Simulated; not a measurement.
# NC2H7, B3LYP: a self-consistent calculation at fixed positions

Program: an electronic-structure code (development build), plane waves with its own PAW datasets. The system is an isolated atom, molecule or cluster in a periodic box.

## Input

Lengths are in Å, energies in eV and positions fractional. Keys for the starting density, mixing and convergence are left out.

```yaml
crystal:
  lattice:
    - [14.701882, 0.0, 0.0]
    - [0.0, 14.227249, 0.0]
    - [0.0, 0.0, 14.214638]
  atoms:
    - { symbol: "N", position: [0.40367932, 0.542289146, 0.477522778] }
    - { symbol: C, position: [0.480439998, 0.472343017, 0.45906669] }
    - { symbol: C, position: [0.546331162, 0.48417217, 0.540028847] }
    - { symbol: H, position: [0.385625558, 0.523797875, 0.535824103] }
    - { symbol: H, position: [0.428300072, 0.601509658, 0.474611823] }
    - { symbol: H, position: [0.506757063, 0.477780169, 0.3988439] }
    - { symbol: H, position: [0.452370994, 0.398490342, 0.46447794] }
    - { symbol: H, position: [0.530226821, 0.449211107, 0.6011561] }
    - { symbol: H, position: [0.565097159, 0.561549683, 0.553734322] }
    - { symbol: H, position: [0.614374442, 0.462912769, 0.508713848] }
kpoints:
  mp_grid: { grid: [1, 1, 1], shift: [0, 0, 0] }
magnetization:
  spin_polarized: false
scf:
  occupations: { method: fermi_dirac }
hamiltonian:
  pseudopotentials: { kind: paw }
  xc: b3lyp
basis:
  ecutwfc: 420
```

## Result

- Free energy: -1002.4443 eV per cell, -100.2444 eV per atom (its zero depends on the PAW datasets)
- Valence electrons: 20
- k-points at the start of the run: 1
- Spin: not polarised

Electrons near each atom are the smooth valence density's integral over a sphere (radii in Å: N 1.02, C 1.06, H 0.66). The spheres may overlap, only waves up to 11 Å⁻¹ are summed, and the values aren't ionic charges.

| Atom | Electrons |
|---|---|
| N 1 | 5.63 |
| C 2 | 4.76 |
| C 3 | 4.62 |
| H 4 | 1.21 |
| H 5 | 1.18 |
| H 6 | 1.10 |
| H 7 | 0.85 |
| H 8 | 0.96 |
| H 9 | 0.82 |
| H 10 | 0.83 |

Long-wave Fourier components of the smooth valence density, as its integral over the cell times exp(-iG·r), in electrons:

| h k l | d, Å | Re | Im |
|---|---|---|---|
| 1 0 0 | 14.702 | -17.7 | -2.34 |
| 0 1 0 | 14.227 | -18.8 | 0.09 |
| 0 0 1 | 14.215 | -18.8 | -0.56 |
| 1 1 0 | 10.224 | 17.7 | 2.29 |
| 1 -1 0 | 10.224 | 15.7 | 1.95 |
| 1 0 1 | 10.219 | 15.5 | 2.81 |
| 1 0 -1 | 10.219 | 17.7 | 1.82 |
| 0 1 1 | 10.056 | 17.7 | 0.33 |
| 0 1 -1 | 10.056 | 17.6 | -0.67 |
| 1 1 1 | 8.300 | -15.6 | -2.67 |
| 1 1 -1 | 8.300 | -17.7 | -1.68 |
| 1 -1 1 | 8.300 | -13.6 | -2.41 |
| 1 -1 -1 | 8.300 | -15.7 | -1.63 |
| 2 0 0 | 7.351 | 12.1 | 3.44 |

This state isn't known to be the ground state.
